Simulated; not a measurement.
# Co2CrRh, LDA with spin-orbit coupling: a self-consistent calculation at fixed positions

Program: an electronic-structure code (development build), plane waves with its own PAW datasets. The cell is a known structure type with other elements put in, then strained and with its atoms displaced. It was generated, and needn't be a real material.

## Input

Lengths are in Å, energies in eV and positions fractional. Keys for the starting density, mixing and convergence are left out.

```yaml
crystal:
  lattice:
    - [0.014891, 2.857269, 2.83528]
    - [2.7237, 0.037267, 2.812904]
    - [2.761576, 2.872769, -0.000608]
  atoms:
    - { symbol: Co, position: [0.25356, 0.259737, 0.243064], spin: 3, spin_axis: [0.69302, 0.72092, -0.00015] }
    - { symbol: Co, position: [0.736897, 0.719766, 0.772839], spin: 3, spin_axis: [0.69302, 0.72092, -0.00015] }
    - { symbol: Cr, position: [0.981554, 0.026823, 0.005396], spin: 3, spin_axis: [0.69302, 0.72092, -0.00015] }
    - { symbol: Rh, position: [0.495054, 0.520835, 0.522738], spin: 1, spin_axis: [0.69302, 0.72092, -0.00015] }
kpoints:
  mp_grid: { grid: [6, 6, 6], shift: [0.5, 0.0, 0.5] }
magnetization:
  noncollinear: true
  spin_orbit: true
scf:
  occupations: { method: fermi_dirac }
hamiltonian:
  pseudopotentials: { kind: paw_fr }
  xc: lda
basis:
  ecutwfc: 420
```

## Result

- Free energy: -19728.4807 eV per cell, -4932.1202 eV per atom (its zero depends on the PAW datasets)
- Energy extrapolated to zero smearing: -19728.3657 eV per cell
- Valence electrons: 65
- k-points at the start of the run: 216
- Spin: spinor wavefunctions
- Total spin moment of the cell: about (0.6, 0.4, 0.0) μB

Electrons near each atom are the smooth valence density's integral over a sphere (radii in Å: Co 1.39, Cr 1.40, Rh 1.40). The spheres may overlap, only waves up to 11 Å⁻¹ are summed, and the values aren't ionic charges. The spin moments are the program's own, under a smooth weight round each atom that overlaps its neighbours', so an atom can show some of a neighbour's spin and they needn't add up to the total.

| Atom | Electrons | Spin moment (x, y, z), μB |
|---|---|---|
| Co 1 | 17.35 | 0.50, 0.38, -0.43 |
| Co 2 | 17.42 | 0.03, -0.01, 0.41 |
| Cr 3 | 13.98 | -0.01, -0.01, -0.01 |
| Rh 4 | 16.85 | 0.07, 0.05, 0.00 |

Long-wave Fourier components of the smooth valence density, as its integral over the cell times exp(-iG·r), in electrons:

| h k l | d, Å | Re | Im |
|---|---|---|---|
| 0 0 1 | 3.255 | 1.06 | 1.17 |
| 1 1 1 | 3.253 | 1.01 | 1.98 |
| 1 0 0 | 3.230 | -2.92 | 0.76 |
| 0 1 0 | 3.196 | -4.77 | -0.39 |
| 1 0 1 | 2.846 | -5.35 | 0.10 |
| 1 1 0 | 2.824 | -4.87 | -3.78 |
| 0 1 1 | 2.735 | -5.92 | -4.81 |
| 2 1 1 | 2.013 | 32.0 | 0.21 |
| 0 1 -1 | 1.997 | 31.5 | 1.32 |
| 1 1 2 | 1.991 | 31.6 | -3.35 |
| 1 0 -1 | 1.973 | 31.3 | 3.57 |
| 1 2 1 | 1.956 | 30.3 | -1.94 |
| 1 -1 0 | 1.954 | 30.9 | 2.16 |
| 2 1 2 | 1.720 | -0.02 | 1.74 |

This state isn't known to be the ground state.
